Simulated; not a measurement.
# DyAu2, a composed functional: a self-consistent calculation at fixed positions

Program: an electronic-structure code (development build), plane waves with its own PAW datasets. The cell is strained, with displaced atoms. It was generated, and needn't be a real material.

## Input

Lengths are in Å, energies in eV and positions fractional. Keys for the starting density, mixing and convergence are left out.

```yaml
crystal:
  lattice:
    - [-0.015335, 3.709404, 0.000766]
    - [3.710415, -0.015335, -0.001301]
    - [1.84912, 1.846104, -4.482602]
  atoms:
    - { symbol: Dy, position: [0.016189, 0.005903, 0.977113] }
    - { symbol: Au, position: [0.352166, 0.341028, 0.327003] }
    - { symbol: Au, position: [0.690888, 0.669816, 0.640405] }
kpoints:
  mp_grid: { grid: [5, 5, 4], shift: [0.0, 0.0, 0.0] }
magnetization:
  spin_polarized: false
scf:
  occupations: { method: cold, width: 0.0513 }
  lower_state_search: "off"
hamiltonian:
  pseudopotentials: { kind: paw }
  xc: { exchange: { b88: 0.49, rpw86: 0.51 }, correlation: lda }
basis:
  ecutwfc: 420
```

## Result

- Free energy: -37335.0001 eV per cell, -12445.0000 eV per atom (its zero depends on the PAW datasets)
- Energy extrapolated to zero smearing: -37334.9940 eV per cell
- Valence electrons: 58
- k-points at the start of the run: 51
- Spin: not polarised

Electrons near each atom are the smooth valence density's integral over a sphere (radii in Å: Dy 1.40, Au 1.40). The spheres may overlap, only waves up to 11 Å⁻¹ are summed, and the values aren't ionic charges.

| Atom | Electrons |
|---|---|
| Dy 1 | 17.99 |
| Au 2 | 17.96 |
| Au 3 | 17.96 |

Long-wave Fourier components of the smooth valence density, as its integral over the cell times exp(-iG·r), in electrons:

| h k l | d, Å | Re | Im |
|---|---|---|---|
| 0 0 1 | 4.482 | -1.05 | 0.55 |
| 0 1 1 | 3.429 | 2.47 | 0.70 |
| 1 0 0 | 3.428 | 1.17 | 0.31 |
| 0 1 0 | 3.427 | 0.41 | -0.06 |
| 1 0 1 | 3.427 | 1.78 | 0.98 |
| 1 -1 0 | 2.634 | 32.1 | -2.83 |
| 1 1 1 | 2.612 | 31.8 | -1.31 |
| 0 1 2 | 2.328 | 27.3 | 5.53 |
| 1 0 -1 | 2.328 | 27.2 | -6.66 |
| 1 0 2 | 2.327 | 27.7 | 3.12 |
| 0 1 -1 | 2.326 | 27.6 | -4.25 |
| 1 -1 -1 | 2.272 | 0.14 | -0.08 |
| 1 -1 1 | 2.270 | 1.01 | 0.79 |
| 1 1 2 | 2.257 | -0.33 | 1.12 |

This state isn't known to be the ground state.
